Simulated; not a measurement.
# SnBr3Mn, r2SCAN: a self-consistent calculation at fixed positions

Program: an electronic-structure code (development build), plane waves with its own PAW datasets. The cell is a known structure type with other elements put in, then strained and with its atoms displaced. It was generated, and needn't be a real material.

## Input

Lengths are in Å, energies in eV and positions fractional. Keys for the starting density, mixing and convergence are left out.

```yaml
crystal:
  lattice:
    - [5.927493, -0.018906, 0.076032]
    - [-0.018906, 5.836314, -0.065696]
    - [0.076032, -0.065696, 5.626909]
  atoms:
    - { symbol: Sn, position: [0.506833, 0.503297, 0.487173] }
    - { symbol: Br, position: [0.004072, 0.50897, 0.507247] }
    - { symbol: Br, position: [0.499729, 0.988884, 0.514145] }
    - { symbol: Br, position: [0.498111, 0.496551, 0.018927] }
    - { symbol: Mn, position: [0.997724, 0.006297, 0.997272] }
kpoints:
  mp_grid: { grid: [3, 3, 3], shift: [0.0, 0.0, 0.5] }
magnetization:
  spin_polarized: false
scf:
  occupations: { method: methfessel_paxton, width: 0.0513 }
  lower_state_search: "off"
hamiltonian:
  pseudopotentials: { kind: paw }
  xc: r2scan
basis:
  ecutwfc: 500
```

## Result

- Free energy: -18317.2778 eV per cell, -3663.4556 eV per atom (its zero depends on the PAW datasets)
- Energy extrapolated to zero smearing: -18317.2779 eV per cell
- Valence electrons: 50
- k-points at the start of the run: 14
- Spin: not polarised

Electrons near each atom are the smooth valence density's integral over a sphere (radii in Å: Sn 1.40, Br 1.40, Mn 1.40). The spheres may overlap, only waves up to 11 Å⁻¹ are summed, and the values aren't ionic charges.

| Atom | Electrons |
|---|---|
| Sn 1 | 12.03 |
| Br 2 | 6.04 |
| Br 3 | 6.05 |
| Br 4 | 6.12 |
| Mn 5 | 13.59 |

Long-wave Fourier components of the smooth valence density, as its integral over the cell times exp(-iG·r), in electrons:

| h k l | d, Å | Re | Im |
|---|---|---|---|
| 1 0 0 | 5.926 | -4.16 | 0.47 |
| 0 1 0 | 5.835 | -4.13 | 0.30 |
| 0 0 1 | 5.624 | -3.96 | -0.59 |
| 1 -1 0 | 4.170 | 17.5 | 0.53 |
| 1 1 0 | 4.145 | 17.5 | -0.74 |
| 1 0 1 | 4.134 | 17.5 | 1.15 |
| 0 1 -1 | 4.096 | 17.5 | -3.03 |
| 1 0 -1 | 4.027 | 17.3 | -1.51 |
| 0 1 1 | 4.004 | 17.3 | 0.39 |
| 1 -1 1 | 3.407 | 12.7 | -0.78 |
| 1 1 1 | 3.340 | 12.4 | -1.02 |
| 1 1 -1 | 3.333 | 12.5 | 1.72 |
| 1 -1 -1 | 3.296 | 12.3 | 1.98 |
| 2 0 0 | 2.963 | 26.8 | -0.46 |

This state isn't known to be the ground state.
